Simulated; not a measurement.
# Ga4Cl8H4, r2SCAN: a self-consistent calculation at fixed positions

Program: an electronic-structure code (development build), plane waves with its own PAW datasets. The cell is strained, with displaced atoms. It was generated, and needn't be a real material.

## Input

Lengths are in Å, energies in eV and positions fractional. Keys for the starting density, mixing and convergence are left out.

```yaml
crystal:
  lattice:
    - [6.389987, 0.066248, -0.014116]
    - [3.131271, -6.067188, -0.02255]
    - [0.648223, -0.019167, -10.287382]
  atoms:
    - { symbol: Ga, position: [0.304822, 0.755625, 0.418657] }
    - { symbol: Ga, position: [0.938617, 0.741915, 0.080004] }
    - { symbol: Ga, position: [0.70008, 0.246681, 0.565296] }
    - { symbol: Ga, position: [0.089543, 0.26745, 0.920976] }
    - { symbol: Cl, position: [0.962903, 0.792612, 0.416116] }
    - { symbol: Cl, position: [0.229234, 0.787349, 0.08662] }
    - { symbol: Cl, position: [0.006018, 0.233962, 0.589401] }
    - { symbol: Cl, position: [0.741883, 0.238306, 0.912516] }
    - { symbol: Cl, position: [0.435167, 0.658228, 0.654143] }
    - { symbol: Cl, position: [0.91109, 0.67857, 0.866887] }
    - { symbol: Cl, position: [0.587088, 0.365318, 0.363148] }
    - { symbol: Cl, position: [0.100125, 0.398643, 0.152747] }
    - { symbol: H, position: [0.40766, 0.901586, 0.363937] }
    - { symbol: H, position: [0.710523, 0.885344, 0.136629] }
    - { symbol: H, position: [0.601005, 0.130575, 0.633404] }
    - { symbol: H, position: [0.29726, 0.13516, 0.866295] }
kpoints:
  mp_grid: { grid: [3, 3, 2], shift: [0.0, 0.5, 0.0] }
magnetization:
  spin_polarized: false
scf:
  occupations: { method: cold, width: 0.0451 }
  lower_state_search: "off"
hamiltonian:
  pseudopotentials: { kind: paw }
  xc: r2scan
basis:
  ecutwfc: 500
```

## Result

- Free energy: -23904.7115 eV per cell, -1494.0445 eV per atom (its zero depends on the PAW datasets)
- Energy extrapolated to zero smearing: -23904.7115 eV per cell
- Valence electrons: 112
- k-points at the start of the run: 10
- Spin: not polarised

Electrons near each atom are the smooth valence density's integral over a sphere (radii in Å: Ga 1.40, Cl 1.28, H 0.66). The spheres may overlap, only waves up to 11 Å⁻¹ are summed, and the values aren't ionic charges.

| Atom | Electrons |
|---|---|
| Ga 1 | 12.19 |
| Ga 2 | 12.76 |
| Ga 3 | 12.73 |
| Ga 4 | 12.05 |
| Cl 5 | 6.29 |
| Cl 6 | 6.37 |
| Cl 7 | 6.42 |
| Cl 8 | 6.18 |
| Cl 9 | 6.15 |
| Cl 10 | 6.22 |
| Cl 11 | 6.24 |
| Cl 12 | 6.24 |
| H 13 | 0.68 |
| H 14 | 0.74 |
| H 15 | 0.78 |
| H 16 | 0.80 |

Long-wave Fourier components of the smooth valence density, as its integral over the cell times exp(-iG·r), in electrons:

| h k l | d, Å | Re | Im |
|---|---|---|---|
| 0 0 1 | 10.286 | -0.25 | -0.99 |
| 0 1 0 | 6.099 | -9.08 | 2.00 |
| 1 0 0 | 5.700 | 21.9 | 0.07 |
| 1 1 0 | 5.602 | 19.2 | 2.81 |
| 0 1 1 | 5.258 | 17.6 | 2.77 |
| 0 1 -1 | 5.235 | -22.6 | 1.48 |
| 0 0 2 | 5.143 | 29.7 | 1.47 |
| 1 0 1 | 5.108 | 17.0 | -4.68 |
| 1 1 1 | 5.048 | -21.1 | 3.50 |
| 1 0 -1 | 4.872 | 36.0 | -2.26 |
| 1 1 -1 | 4.801 | -43.1 | 4.72 |
| 0 1 2 | 3.942 | 4.90 | -1.38 |
| 1 0 2 | 3.929 | 17.8 | 0.14 |
| 0 1 -2 | 3.922 | 1.94 | -2.35 |

This state isn't known to be the ground state.
